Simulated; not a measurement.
# PbO6YSr2, r2SCAN: a self-consistent calculation at fixed positions

Program: an electronic-structure code (development build), plane waves with its own PAW datasets. The cell is a known structure type with other elements put in, at an estimated volume. It was generated, and needn't be a real material.

## Input

Lengths are in Å, energies in eV and positions fractional. Keys for the starting density, mixing and convergence are left out.

```yaml
crystal:
  lattice:
    - [0.0, 4.204848, 4.204848]
    - [4.204848, 0.0, 4.204848]
    - [4.204848, 4.204848, 0.0]
  atoms:
    - { symbol: Pb, position: [0.0, 0.0, 0.0] }
    - { symbol: O, position: [0.75, 0.25, 0.25] }
    - { symbol: O, position: [0.25, 0.75, 0.25] }
    - { symbol: O, position: [0.25, 0.75, 0.75] }
    - { symbol: O, position: [0.75, 0.25, 0.75] }
    - { symbol: O, position: [0.25, 0.25, 0.75] }
    - { symbol: O, position: [0.75, 0.75, 0.25] }
    - { symbol: "Y", position: [0.5, 0.5, 0.5] }
    - { symbol: Sr, position: [0.25, 0.25, 0.25] }
    - { symbol: Sr, position: [0.75, 0.75, 0.75] }
kpoints:
  mp_grid: { grid: [4, 4, 4], shift: [0.0, 0.0, 0.0] }
magnetization:
  spin_polarized: false
scf:
  occupations: { method: fermi_dirac }
  lower_state_search: "off"
hamiltonian:
  pseudopotentials: { kind: paw }
  xc: r2scan
basis:
  ecutwfc: 500
```

## Result

- Free energy: -26310.1038 eV per cell, -2631.0104 eV per atom (its zero depends on the PAW datasets)
- Energy extrapolated to zero smearing: -26310.0278 eV per cell
- Valence electrons: 81
- k-points at the start of the run: 8
- Spin: not polarised

Electrons near each atom are the smooth valence density's integral over a sphere (radii in Å: Pb 1.40, O 0.95, Y 1.40, Sr 1.40). The spheres may overlap, only waves up to 11 Å⁻¹ are summed, and the values aren't ionic charges.

| Atom | Electrons |
|---|---|
| Pb 1 | 12.45 |
| O 2 | 5.70 |
| O 3 | 5.70 |
| O 4 | 5.70 |
| O 5 | 5.70 |
| O 6 | 5.70 |
| O 7 | 5.70 |
| Y 8 | 9.61 |
| Sr 9 | 7.92 |
| Sr 10 | 7.92 |

Long-wave Fourier components of the smooth valence density, as its integral over the cell times exp(-iG·r), in electrons:

| h k l | d, Å | Re | Im |
|---|---|---|---|
| 0 0 1 | 4.855 | 2.58 | 0.00 |
| 0 1 0 | 4.855 | 2.58 | 0.00 |
| 1 0 0 | 4.855 | 2.58 | 0.00 |
| 1 1 1 | 4.855 | 2.58 | 0.00 |
| 0 1 1 | 4.205 | 14.9 | 0.00 |
| 1 0 1 | 4.205 | 14.9 | 0.00 |
| 1 1 0 | 4.205 | 14.9 | 0.00 |
| 0 1 -1 | 2.973 | 12.6 | 0.00 |
| 1 0 -1 | 2.973 | 12.6 | 0.00 |
| 1 1 2 | 2.973 | 12.6 | 0.00 |
| 1 2 1 | 2.973 | 12.6 | 0.00 |
| 1 -1 0 | 2.973 | 12.6 | 0.00 |
| 2 1 1 | 2.973 | 12.6 | 0.00 |
| 0 1 2 | 2.536 | 1.89 | 0.00 |

This state isn't known to be the ground state.
